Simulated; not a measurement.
# AgCd2Au, PBE: a self-consistent calculation at fixed positions

Program: an electronic-structure code (development build), plane waves with its own PAW datasets. The cell matches entry 2310024 of the Crystallography Open Database, at 0.978 times its volume per atom.

## Input

Lengths are in Å, energies in eV and positions fractional. Keys for the starting density, mixing and convergence are left out.

```yaml
crystal:
  lattice:
    - [0.0, 3.298152, 3.298152]
    - [3.298152, 0.0, 3.298152]
    - [3.298152, 3.298152, 0.0]
  atoms:
    - { symbol: Ag, position: [0.0, 0.0, 0.0] }
    - { symbol: Cd, position: [0.25, 0.25, 0.25] }
    - { symbol: Cd, position: [0.75, 0.75, 0.75] }
    - { symbol: Au, position: [0.5, 0.5, 0.5] }
kpoints:
  mp_grid: { grid: [5, 5, 5], shift: [0.0, 0.0, 0.0] }
magnetization:
  spin_polarized: false
scf:
  occupations: { method: fermi_dirac }
  lower_state_search: "off"
hamiltonian:
  pseudopotentials: { kind: paw }
  xc: pbe
basis:
  ecutwfc: 420
```

## Result

- Free energy: -37249.2333 eV per cell, -9312.3083 eV per atom (its zero depends on the PAW datasets)
- Energy extrapolated to zero smearing: -37249.2141 eV per cell
- Valence electrons: 78
- k-points at the start of the run: 10
- Spin: not polarised

Electrons near each atom are the smooth valence density's integral over a sphere (radii in Å: Ag 1.40, Cd 1.40, Au 1.40). The spheres may overlap, only waves up to 11 Å⁻¹ are summed, and the values aren't ionic charges.

| Atom | Electrons |
|---|---|
| Ag 1 | 18.11 |
| Cd 2 | 18.84 |
| Cd 3 | 18.84 |
| Au 4 | 17.89 |

Long-wave Fourier components of the smooth valence density, as the integral over the cell of the density times exp(-iG·r), in electrons:

| h k l | d, Å | Re | Im |
|---|---|---|---|
| 0 0 1 | 3.808 | 0.63 | 0.00 |
| 0 1 0 | 3.808 | 0.63 | 0.00 |
| 1 0 0 | 3.808 | 0.63 | 0.00 |
| 1 1 1 | 3.808 | 0.63 | 0.00 |
| 0 1 1 | 3.298 | -2.43 | 0.00 |
| 1 0 1 | 3.298 | -2.43 | 0.00 |
| 1 1 0 | 3.298 | -2.43 | 0.00 |
| 0 1 -1 | 2.332 | 40.8 | 0.00 |
| 1 0 -1 | 2.332 | 40.8 | 0.00 |
| 1 1 2 | 2.332 | 40.8 | 0.00 |
| 1 2 1 | 2.332 | 40.8 | 0.00 |
| 1 -1 0 | 2.332 | 40.8 | 0.00 |
| 2 1 1 | 2.332 | 40.8 | 0.00 |
| 0 1 2 | 1.989 | 1.33 | 0.00 |

This state isn't known to be the ground state.
